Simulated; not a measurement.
# Sm3Ge4Li4, LDA: a self-consistent calculation at fixed positions

Program: an electronic-structure code (development build), plane waves with its own PAW datasets. The cell is disordered. It was generated, and needn't be a real material.

## Input

Lengths are in Å, energies in eV and positions fractional. Keys for the starting density, mixing and convergence are left out.

```yaml
crystal:
  lattice:
    - [4.983623, 0.613538, -1.1945]
    - [-0.142117, 6.286448, 0.774334]
    - [0.291144, -0.972946, 6.897371]
  atoms:
    - { symbol: Sm, position: [0.148246, 0.420687, 0.185492] }
    - { symbol: Sm, position: [0.398627, 0.131268, 0.855798] }
    - { symbol: Sm, position: [0.980207, 0.925068, 0.090959] }
    - { symbol: Ge, position: [0.678895, 0.243573, 0.255477] }
    - { symbol: Ge, position: [0.822249, 0.535696, 0.462072] }
    - { symbol: Ge, position: [0.928604, 0.592323, 0.805821] }
    - { symbol: Ge, position: [0.724959, 0.07735, 0.571158] }
    - { symbol: Li, position: [0.489133, 0.819432, 0.345669] }
    - { symbol: Li, position: [0.301021, 0.494463, 0.603534] }
    - { symbol: Li, position: [0.410363, 0.677634, 0.928064] }
    - { symbol: Li, position: [0.122695, 0.864493, 0.53265] }
kpoints:
  mp_grid: { grid: [4, 3, 3], shift: [0.0, 0.0, 0.0] }
magnetization:
  spin_polarized: false
scf:
  occupations: { method: tetrahedron }
  lower_state_search: "off"
hamiltonian:
  pseudopotentials: { kind: paw }
  xc: lda
basis:
  ecutwfc: 420
```

## Result

- Free energy: -41801.2405 eV per cell, -3800.1128 eV per atom (its zero depends on the PAW datasets)
- Valence electrons: 116
- k-points at the start of the run: 19
- Spin: not polarised

Electrons near each atom are the smooth valence density's integral over a sphere (radii in Å: Sm 1.40, Ge 1.40, Li 1.40). The spheres may overlap, only waves up to 11 Å⁻¹ are summed, and the values aren't ionic charges.

| Atom | Electrons |
|---|---|
| Sm 1 | 13.89 |
| Sm 2 | 13.82 |
| Sm 3 | 13.86 |
| Ge 4 | 13.26 |
| Ge 5 | 13.15 |
| Ge 6 | 13.01 |
| Ge 7 | 12.92 |
| Li 8 | 2.96 |
| Li 9 | 2.86 |
| Li 10 | 2.82 |
| Li 11 | 2.86 |

Long-wave Fourier components of the smooth valence density, as its integral over the cell times exp(-iG·r), in electrons:

| h k l | d, Å | Re | Im |
|---|---|---|---|
| 0 0 1 | 6.823 | 1.83 | -6.53 |
| 0 1 0 | 6.321 | -2.82 | -12.6 |
| 1 0 0 | 5.041 | 15.4 | 17.6 |
| 0 1 -1 | 4.648 | 16.8 | -4.57 |
| 0 1 1 | 4.626 | -2.73 | 6.33 |
| 1 0 -1 | 4.520 | 2.89 | -17.5 |
| 1 1 0 | 4.073 | -12.6 | 20.7 |
| 1 -1 0 | 3.821 | -18.3 | -15.3 |
| 1 1 -1 | 3.789 | -4.41 | 24.1 |
| 1 0 1 | 3.708 | 7.78 | -26.7 |
| 1 -1 -1 | 3.574 | -0.17 | -3.34 |
| 0 0 2 | 3.412 | -4.58 | -1.65 |
| 1 1 1 | 3.264 | -3.11 | -12.3 |
| 0 2 0 | 3.160 | 17.3 | -14.7 |

This state isn't known to be the ground state.
